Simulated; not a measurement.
# SnB2O6Ba, PBE: a self-consistent calculation at fixed positions

Program: an electronic-structure code (development build), plane waves with its own PAW datasets. The cell is a known structure type with other elements put in, at an estimated volume. It was generated, and needn't be a real material.

## Input

Lengths are in Å, energies in eV and positions fractional. Keys for the starting density, mixing and convergence are left out.

```yaml
crystal:
  lattice:
    - [2.510004, 4.347452, 0.0]
    - [-2.510004, 4.347452, 0.0]
    - [-2.510004, 1.449147, 5.30761]
  atoms:
    - { symbol: Sn, position: [0.5, 0.0, 0.5] }
    - { symbol: B, position: [0.27, 0.46, 0.81] }
    - { symbol: B, position: [0.73, 0.54, 0.19] }
    - { symbol: O, position: [0.524, 0.243, 0.735] }
    - { symbol: O, position: [0.233, 0.789, 0.735] }
    - { symbol: O, position: [0.978, 0.498, 0.735] }
    - { symbol: O, position: [0.476, 0.757, 0.265] }
    - { symbol: O, position: [0.767, 0.211, 0.265] }
    - { symbol: O, position: [0.022, 0.502, 0.265] }
    - { symbol: Ba, position: [0.0, 0.0, 0.0] }
kpoints:
  mp_grid: { grid: [4, 5, 4], shift: [0.0, 0.5, 0.0] }
magnetization:
  spin_polarized: false
scf:
  occupations: { method: fermi_dirac }
  lower_state_search: "off"
hamiltonian:
  pseudopotentials: { kind: paw }
  xc: pbe
basis:
  ecutwfc: 420
```

## Result

- Free energy: -15691.3858 eV per cell, -1569.1386 eV per atom (its zero depends on the PAW datasets)
- Energy extrapolated to zero smearing: -15691.3852 eV per cell
- Valence electrons: 66
- k-points at the start of the run: 42
- Spin: not polarised

Electrons near each atom are the smooth valence density's integral over a sphere (radii in Å: Sn 1.40, B 1.15, O 0.95, Ba 1.40). The spheres may overlap, only waves up to 11 Å⁻¹ are summed, and the values aren't ionic charges.

| Atom | Electrons |
|---|---|
| Sn 1 | 11.98 |
| B 2 | 4.71 |
| B 3 | 4.71 |
| O 4 | 5.82 |
| O 5 | 5.82 |
| O 6 | 5.82 |
| O 7 | 5.82 |
| O 8 | 5.82 |
| O 9 | 5.82 |
| Ba 10 | 7.91 |

Long-wave Fourier components of the smooth valence density, as its integral over the cell times exp(-iG·r), in electrons:

| h k l | d, Å | Re | Im |
|---|---|---|---|
| 0 0 1 | 5.308 | -5.89 | 0.00 |
| 0 1 1 | 4.194 | -3.53 | 0.00 |
| 1 1 0 | 4.194 | -3.53 | 0.00 |
| 1 0 0 | 4.194 | -3.53 | 0.00 |
| 1 1 1 | 3.816 | 4.29 | 0.00 |
| 0 1 0 | 3.816 | 4.29 | 0.00 |
| 1 0 -1 | 3.816 | 4.29 | 0.00 |
| 0 1 2 | 2.936 | 19.4 | 0.00 |
| 1 0 1 | 2.936 | 19.4 | 0.00 |
| 1 1 -1 | 2.936 | 19.4 | 0.00 |
| 0 0 2 | 2.654 | -15.9 | 0.00 |
| 0 1 -1 | 2.569 | -5.17 | 0.00 |
| 1 0 -2 | 2.569 | -5.17 | 0.00 |
| 1 1 2 | 2.569 | -5.17 | 0.00 |

This state isn't known to be the ground state.
